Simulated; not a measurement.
# CrLi2O2, a composed functional: a self-consistent calculation at fixed positions

Program: an electronic-structure code (development build), plane waves with its own PAW datasets. The cell is a known structure type with other elements put in, at an estimated volume. It was generated, and needn't be a real material.

## Input

Lengths are in Å, energies in eV and positions fractional. Keys for the starting density, mixing and convergence are left out.

```yaml
crystal:
  lattice:
    - [0.0, 2.779046, 0.0]
    - [3.743062, 0.0, 0.0]
    - [1.871531, 1.389523, -4.513075]
  atoms:
    - { symbol: Cr, position: [0.0, 0.5, 0.0], spin: 3.0 }
    - { symbol: Li, position: [0.293, 0.793, 0.414], spin: 0.0 }
    - { symbol: Li, position: [0.707, 0.207, 0.586], spin: 0.0 }
    - { symbol: O, position: [0.356, 0.356, 0.288], spin: 0.0 }
    - { symbol: O, position: [0.644, 0.644, 0.712], spin: 0.0 }
kpoints:
  mp_grid: { grid: [4, 3, 2], shift: [0, 0, 0] }
magnetization:
  spin_polarized: true
scf:
  occupations: { method: methfessel_paxton, width: 0.0823 }
hamiltonian:
  pseudopotentials: { kind: paw }
  xc:
    exchange: pbe
    correlation: pbe
    exx: { coeff: 0.484, omega: 0.158 }
basis:
  ecutwfc: 420
```

## Result

The hybrid ran on the mesh above. Its free energy and density were then corrected to a 7×5×4 mesh, by adding the change that a PBE run showed between the two meshes.

- Free energy: -4925.2398 eV per cell, -985.0480 eV per atom (its zero depends on the PAW datasets)
- Valence electrons: 32
- k-points at the start of the run: 14
- Spin: collinear
- Total spin moment of the cell: about 3.9 μB

Electrons near each atom are the smooth valence density's integral over a sphere (radii in Å: Cr 1.40, Li 1.40, O 0.95). The spheres may overlap, only waves up to 11 Å⁻¹ are summed, and the values aren't ionic charges. The spin moments are the program's own, from other spheres that don't overlap.

| Atom | Electrons | Spin moment, μB |
|---|---|---|
| Cr 1 | 14.32 | 2.85 |
| Li 2 | 3.98 | 0.00 |
| Li 3 | 3.98 | 0.00 |
| O 4 | 5.90 | 0.05 |
| O 5 | 5.90 | 0.05 |

Long-wave Fourier components of the smooth valence density, as its integral over the cell times exp(-iG·r), in electrons:

| h k l | d, Å | Re | Im |
|---|---|---|---|
| 0 0 1 | 4.513 | 4.80 | 0.00 |
| 0 1 0 | 3.458 | -15.3 | 0.00 |
| 0 1 1 | 3.458 | -15.3 | 0.00 |
| 1 0 0 | 2.656 | 2.47 | 0.00 |
| 1 0 1 | 2.656 | 2.47 | 0.00 |
| 0 1 2 | 2.345 | -3.37 | 0.00 |
| 0 1 -1 | 2.345 | -3.37 | 0.00 |
| 0 0 2 | 2.256 | 2.82 | 0.00 |
| 1 1 1 | 2.231 | -3.65 | 0.00 |
| 1 -1 0 | 2.231 | -3.65 | 0.00 |
| 1 0 2 | 2.042 | 14.9 | 0.00 |
| 1 0 -1 | 2.042 | 14.9 | 0.00 |
| 1 1 0 | 2.000 | -5.59 | 0.00 |
| 1 1 2 | 2.000 | -5.59 | 0.00 |

This state isn't known to be the ground state.
